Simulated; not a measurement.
# In2Na2, r2SCAN: a self-consistent calculation at fixed positions

Program: an electronic-structure code (development build), plane waves with its own PAW datasets. The cell is a known structure type with other elements put in, at an estimated volume. It was generated, and needn't be a real material.

## Input

Lengths are in Å, energies in eV and positions fractional. Keys for the starting density, mixing and convergence are left out.

```yaml
crystal:
  lattice:
    - [0.0, 3.688608, 3.688608]
    - [3.688608, 0.0, 3.688608]
    - [3.688608, 3.688608, 0.0]
  atoms:
    - { symbol: In, position: [0.5, 0.5, 0.5] }
    - { symbol: In, position: [0.75, 0.75, 0.75] }
    - { symbol: Na, position: [0.0, 0.0, 0.0] }
    - { symbol: Na, position: [0.25, 0.25, 0.25] }
kpoints:
  mp_grid: { grid: [4, 4, 4], shift: [0.0, 0.0, 0.0] }
magnetization:
  spin_polarized: false
scf:
  occupations: { method: fermi_dirac }
  lower_state_search: "off"
hamiltonian:
  pseudopotentials: { kind: paw }
  xc: r2scan
basis:
  ecutwfc: 500
```

## Result

- Free energy: -14201.6558 eV per cell, -3550.4140 eV per atom (its zero depends on the PAW datasets)
- Energy extrapolated to zero smearing: -14201.6285 eV per cell
- Valence electrons: 44
- k-points at the start of the run: 8
- Spin: not polarised

Electrons near each atom are the smooth valence density's integral over a sphere (radii in Å: In 1.40, Na 1.40). The spheres may overlap, only waves up to 11 Å⁻¹ are summed, and the values aren't ionic charges.

| Atom | Electrons |
|---|---|
| In 1 | 11.42 |
| In 2 | 11.42 |
| Na 3 | 8.27 |
| Na 4 | 8.27 |

Long-wave Fourier components of the smooth valence density, as its integral over the cell times exp(-iG·r), in electrons:

| h k l | d, Å | Re | Im |
|---|---|---|---|
| 0 0 1 | 4.259 | -2.27 | 2.27 |
| 0 1 0 | 4.259 | -2.27 | 2.27 |
| 1 0 0 | 4.259 | -2.27 | 2.27 |
| 1 1 1 | 4.259 | -2.27 | -2.27 |
| 0 1 -1 | 2.608 | 25.6 | 0.00 |
| 1 0 -1 | 2.608 | 25.6 | 0.00 |
| 1 1 2 | 2.608 | 25.6 | 0.00 |
| 1 2 1 | 2.608 | 25.6 | 0.00 |
| 1 -1 0 | 2.608 | 25.6 | 0.00 |
| 2 1 1 | 2.608 | 25.6 | 0.00 |
| 0 1 2 | 2.224 | 0.33 | 0.33 |
| 0 2 1 | 2.224 | 0.33 | 0.33 |
| 1 0 2 | 2.224 | 0.33 | 0.33 |
| 1 1 -1 | 2.224 | 0.33 | -0.33 |

This state isn't known to be the ground state.
